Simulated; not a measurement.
# Bi2Cd2CsF6MgPd, r2SCAN: a self-consistent calculation at fixed positions

Program: an electronic-structure code (development build), plane waves with its own PAW datasets. The cell is a stack of two films. It was generated, and needn't be a real material.

## Input

Lengths are in Å, energies in eV and positions fractional. Keys for the starting density, mixing and convergence are left out.

```yaml
crystal:
  lattice:
    - [7.994455, -0.035104, -0.18598]
    - [0.022208, -5.273026, 0.017447]
    - [-0.188071, -0.027885, 8.309285]
  atoms:
    - { symbol: Bi, position: [0.585985, 0.04616, 0.30953] }
    - { symbol: Bi, position: [0.078926, 0.480148, 0.520616] }
    - { symbol: Cd, position: [0.971357, 0.029745, 0.318542] }
    - { symbol: Cd, position: [0.705869, 0.496095, 0.506249] }
    - { symbol: Cs, position: [0.347839, 0.564675, 0.09784] }
    - { symbol: F, position: [0.012846, 0.57201, 0.812043] }
    - { symbol: F, position: [0.850285, 0.022881, 0.719653] }
    - { symbol: F, position: [0.111959, 0.063668, 0.906689] }
    - { symbol: F, position: [0.659869, 0.673596, 0.904744] }
    - { symbol: F, position: [0.34287, 0.72585, 0.719815] }
    - { symbol: F, position: [0.503964, 0.18066, 0.789038] }
    - { symbol: Mg, position: [0.081921, 0.850985, 0.717568] }
    - { symbol: Pd, position: [0.56586, 0.867916, 0.712894] }
kpoints:
  mp_grid: { grid: [3, 4, 2], shift: [0.0, 0.0, 0.5] }
magnetization:
  spin_polarized: false
scf:
  occupations: { method: fermi_dirac }
  lower_state_search: "off"
hamiltonian:
  pseudopotentials: { kind: paw }
  xc: r2scan
basis:
  ecutwfc: 500
```

## Result

- Free energy: -60812.5551 eV per cell, -4677.8889 eV per atom (its zero depends on the PAW datasets)
- Energy extrapolated to zero smearing: -60812.4149 eV per cell
- Valence electrons: 149
- k-points at the start of the run: 12
- Spin: not polarised

Electrons near each atom are the smooth valence density's integral over a sphere (radii in Å: Bi 1.40, Cd 1.40, Cs 1.40, F 0.96, Mg 1.40, Pd 1.40). The spheres may overlap, only waves up to 11 Å⁻¹ are summed, and the values aren't ionic charges.

| Atom | Electrons |
|---|---|
| Bi 1 | 12.74 |
| Bi 2 | 12.77 |
| Cd 3 | 18.55 |
| Cd 4 | 18.58 |
| Cs 5 | 6.67 |
| F 6 | 6.71 |
| F 7 | 6.64 |
| F 8 | 6.69 |
| F 9 | 6.65 |
| F 10 | 6.71 |
| F 11 | 6.72 |
| Mg 12 | 9.92 |
| Pd 13 | 17.41 |

Long-wave Fourier components of the smooth valence density, as its integral over the cell times exp(-iG·r), in electrons:

| h k l | d, Å | Re | Im |
|---|---|---|---|
| 0 0 1 | 8.303 | -31.2 | 28.2 |
| 1 0 0 | 7.988 | 3.90 | 18.9 |
| 1 0 -1 | 5.893 | -11.9 | -10.6 |
| 1 0 1 | 5.629 | -4.41 | -26.8 |
| 0 1 0 | 5.273 | 14.6 | 17.6 |
| 0 1 1 | 4.465 | -15.7 | -2.04 |
| 0 1 -1 | 4.437 | 34.1 | 8.38 |
| 1 1 0 | 4.418 | 4.43 | -3.87 |
| 1 -1 0 | 4.383 | -0.35 | 9.91 |
| 0 0 2 | 4.151 | -26.6 | 16.2 |
| 2 0 0 | 3.994 | 29.7 | -33.9 |
| 1 1 -1 | 3.933 | -5.76 | 18.2 |
| 1 -1 -1 | 3.926 | 7.07 | 14.9 |
| 1 1 1 | 3.869 | 6.56 | -9.68 |

This state isn't known to be the ground state.
